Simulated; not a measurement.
# Ca8Cu4O12, BLYP: a self-consistent calculation at fixed positions

Program: an electronic-structure code (development build), plane waves with its own PAW datasets. The cell is strained, with displaced atoms. It was generated, and needn't be a real material.

## Input

Lengths are in Å, energies in eV and positions fractional. Keys for the starting density, mixing and convergence are left out.

```yaml
crystal:
  lattice:
    - [0.02403, -3.784419, 6.387709]
    - [-0.046038, -3.647753, -6.308473]
    - [5.97857, 1.85878, 1.600106]
  atoms:
    - { symbol: Ca, position: [0.656079, 0.485559, 0.300627] }
    - { symbol: Ca, position: [0.166845, 0.985246, 0.292438] }
    - { symbol: Ca, position: [0.914316, 0.241043, 0.295678] }
    - { symbol: Ca, position: [0.407571, 0.739544, 0.3044] }
    - { symbol: Ca, position: [0.59142, 0.26272, 0.696644] }
    - { symbol: Ca, position: [0.085557, 0.758474, 0.699274] }
    - { symbol: Ca, position: [0.837386, 0.017199, 0.70194] }
    - { symbol: Ca, position: [0.33179, 0.512298, 0.698332] }
    - { symbol: Cu, position: [0.253582, 0.246925, 0.000156], spin: 1.0 }
    - { symbol: Cu, position: [0.763634, 0.760708, 0.006202], spin: 1.0 }
    - { symbol: Cu, position: [0.496143, 0.002007, 0.00319], spin: 1.0 }
    - { symbol: Cu, position: [0.006315, 0.501436, 0.005145], spin: 1.0 }
    - { symbol: O, position: [0.199812, 0.122796, 0.670114] }
    - { symbol: O, position: [0.708335, 0.627619, 0.680876] }
    - { symbol: O, position: [0.965077, 0.383771, 0.678158] }
    - { symbol: O, position: [0.459342, 0.883616, 0.687271] }
    - { symbol: O, position: [0.538695, 0.118018, 0.318265] }
    - { symbol: O, position: [0.043107, 0.620572, 0.320898] }
    - { symbol: O, position: [0.293822, 0.373604, 0.322443] }
    - { symbol: O, position: [0.789645, 0.872457, 0.319991] }
    - { symbol: O, position: [0.9927, 0.996885, 0.997615] }
    - { symbol: O, position: [0.502655, 0.502866, 0.002606] }
    - { symbol: O, position: [0.747509, 0.249868, 0.998507] }
    - { symbol: O, position: [0.244847, 0.740861, 0.990105] }
kpoints:
  mp_grid: { grid: [3, 3, 3], shift: [0.0, 0.5, 0.5] }
magnetization:
  spin_polarized: true
scf:
  occupations: { method: fermi_dirac, width: 0.0979 }
hamiltonian:
  pseudopotentials: { kind: paw }
  xc: blyp
basis:
  ecutwfc: 420
```

## Result

- Free energy: -47973.7500 eV per cell, -1998.9062 eV per atom (its zero depends on the PAW datasets)
- Energy extrapolated to zero smearing: -47973.7130 eV per cell
- Valence electrons: 228
- k-points at the start of the run: 14
- Spin: collinear

Electrons near each atom are the smooth valence density's integral over a sphere (radii in Å: Ca 1.40, Cu 1.40, O 0.95). The spheres may overlap, only waves up to 11 Å⁻¹ are summed, and the values aren't ionic charges. The spin moments are the program's own, from other spheres that don't overlap.

| Atom | Electrons | Spin moment, μB |
|---|---|---|
| Ca 1 | 8.73 | 0.00 |
| Ca 2 | 8.73 | 0.00 |
| Ca 3 | 8.73 | 0.00 |
| Ca 4 | 8.72 | 0.00 |
| Ca 5 | 8.72 | 0.00 |
| Ca 6 | 8.75 | 0.00 |
| Ca 7 | 8.73 | 0.00 |
| Ca 8 | 8.76 | 0.00 |
| Cu 9 | 19.47 | 0.26 |
| Cu 10 | 19.83 | -0.25 |
| Cu 11 | 19.71 | -0.27 |
| Cu 12 | 19.72 | 0.27 |
| O 13 | 5.70 | 0.05 |
| O 14 | 5.71 | -0.04 |
| O 15 | 5.72 | 0.05 |
| O 16 | 5.73 | -0.04 |
| O 17 | 5.73 | -0.04 |
| O 18 | 5.73 | 0.05 |
| O 19 | 5.72 | 0.05 |
| O 20 | 5.72 | -0.05 |
| O 21 | 5.83 | 0.00 |
| O 22 | 5.76 | 0.01 |
| O 23 | 5.78 | -0.01 |
| O 24 | 5.81 | 0.00 |

Long-wave Fourier components of the smooth valence density, as its integral over the cell times exp(-iG·r), in electrons:

| h k l | d, Å | Re | Im |
|---|---|---|---|
| 1 0 0 | 6.415 | 1.48 | -1.57 |
| 1 -1 0 | 6.117 | -1.33 | -0.67 |
| 0 0 1 | 5.964 | 52.6 | -1.39 |
| 0 1 0 | 5.878 | 1.00 | 0.07 |
| 0 1 -1 | 5.315 | 1.69 | 0.10 |
| 1 -1 1 | 4.988 | -0.52 | -1.47 |
| 1 0 -1 | 4.693 | 1.11 | -1.00 |
| 1 0 1 | 4.102 | 1.36 | 0.44 |
| 1 -1 -1 | 3.793 | 0.68 | -0.47 |
| 2 -1 0 | 3.698 | 0.76 | 3.63 |
| 0 1 1 | 3.564 | 1.80 | 0.28 |
| 1 -2 1 | 3.561 | 0.65 | -1.37 |
| 1 1 -1 | 3.554 | -33.2 | 1.79 |
| 1 1 0 | 3.541 | -32.2 | 3.85 |

This state isn't known to be the ground state.
